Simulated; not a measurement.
# C2OH6, r2SCANh: a self-consistent calculation at fixed positions

Program: an electronic-structure code (development build), plane waves with its own PAW datasets. The system is an isolated atom, molecule or cluster in a periodic box.

## Input

Lengths are in Å, energies in eV and positions fractional. Keys for the starting density, mixing and convergence are left out.

```yaml
crystal:
  lattice:
    - [12.745571, 0.0, 0.0]
    - [0.0, 13.643111, 0.0]
    - [0.0, 0.0, 12.876799]
  atoms:
    - { symbol: C, position: [0.458635075, 0.561717415, 0.450543445] }
    - { symbol: O, position: [0.468313368, 0.512598582, 0.54114233] }
    - { symbol: C, position: [0.520867229, 0.41801166, 0.528351338] }
    - { symbol: H, position: [0.417060091, 0.62326337, 0.462151932] }
    - { symbol: H, position: [0.403266351, 0.510553918, 0.399156654] }
    - { symbol: H, position: [0.526412583, 0.572497173, 0.414292875] }
    - { symbol: H, position: [0.596733649, 0.446140466, 0.487069945] }
    - { symbol: H, position: [0.534165987, 0.391059195, 0.600843346] }
    - { symbol: H, position: [0.462088595, 0.37673663, 0.478523177] }
kpoints:
  mp_grid: { grid: [1, 1, 1], shift: [0, 0, 0] }
magnetization:
  spin_polarized: false
scf:
  occupations: { method: fermi_dirac }
hamiltonian:
  pseudopotentials: { kind: paw }
  xc: r2scanh
basis:
  ecutwfc: 500
```

## Result

- Free energy: -1166.2961 eV per cell, -129.5885 eV per atom (its zero depends on the PAW datasets)
- Valence electrons: 20
- k-points at the start of the run: 1
- Spin: not polarised

Electrons near each atom are the smooth valence density's integral over a sphere (radii in Å: C 1.06, O 0.95, H 0.66). The spheres may overlap, only waves up to 11 Å⁻¹ are summed, and the values aren't ionic charges.

| Atom | Electrons |
|---|---|
| C 1 | 5.07 |
| O 2 | 6.04 |
| C 3 | 4.61 |
| H 4 | 1.01 |
| H 5 | 0.79 |
| H 6 | 1.03 |
| H 7 | 0.80 |
| H 8 | 0.98 |
| H 9 | 0.83 |

Long-wave Fourier components of the smooth valence density, as its integral over the cell times exp(-iG·r), in electrons:

| h k l | d, Å | Re | Im |
|---|---|---|---|
| 0 1 0 | 13.643 | -17.9 | -0.38 |
| 0 0 1 | 12.877 | -18.5 | 0.14 |
| 1 0 0 | 12.746 | -18.7 | -2.06 |
| 0 1 1 | 9.364 | 17.8 | 0.23 |
| 0 1 -1 | 9.364 | 15.3 | 0.57 |
| 1 1 0 | 9.314 | 17.8 | 2.33 |
| 1 -1 0 | 9.314 | 15.5 | 1.50 |
| 1 0 1 | 9.059 | 16.8 | 1.58 |
| 1 0 -1 | 9.059 | 17.8 | 2.14 |
| 1 1 1 | 7.546 | -17.3 | -1.89 |
| 1 1 -1 | 7.546 | -15.8 | -2.41 |
| 1 -1 1 | 7.546 | -12.8 | -0.95 |
| 1 -1 -1 | 7.546 | -16.0 | -1.63 |
| 0 2 0 | 6.822 | 12.5 | 0.20 |

This state isn't known to be the ground state.
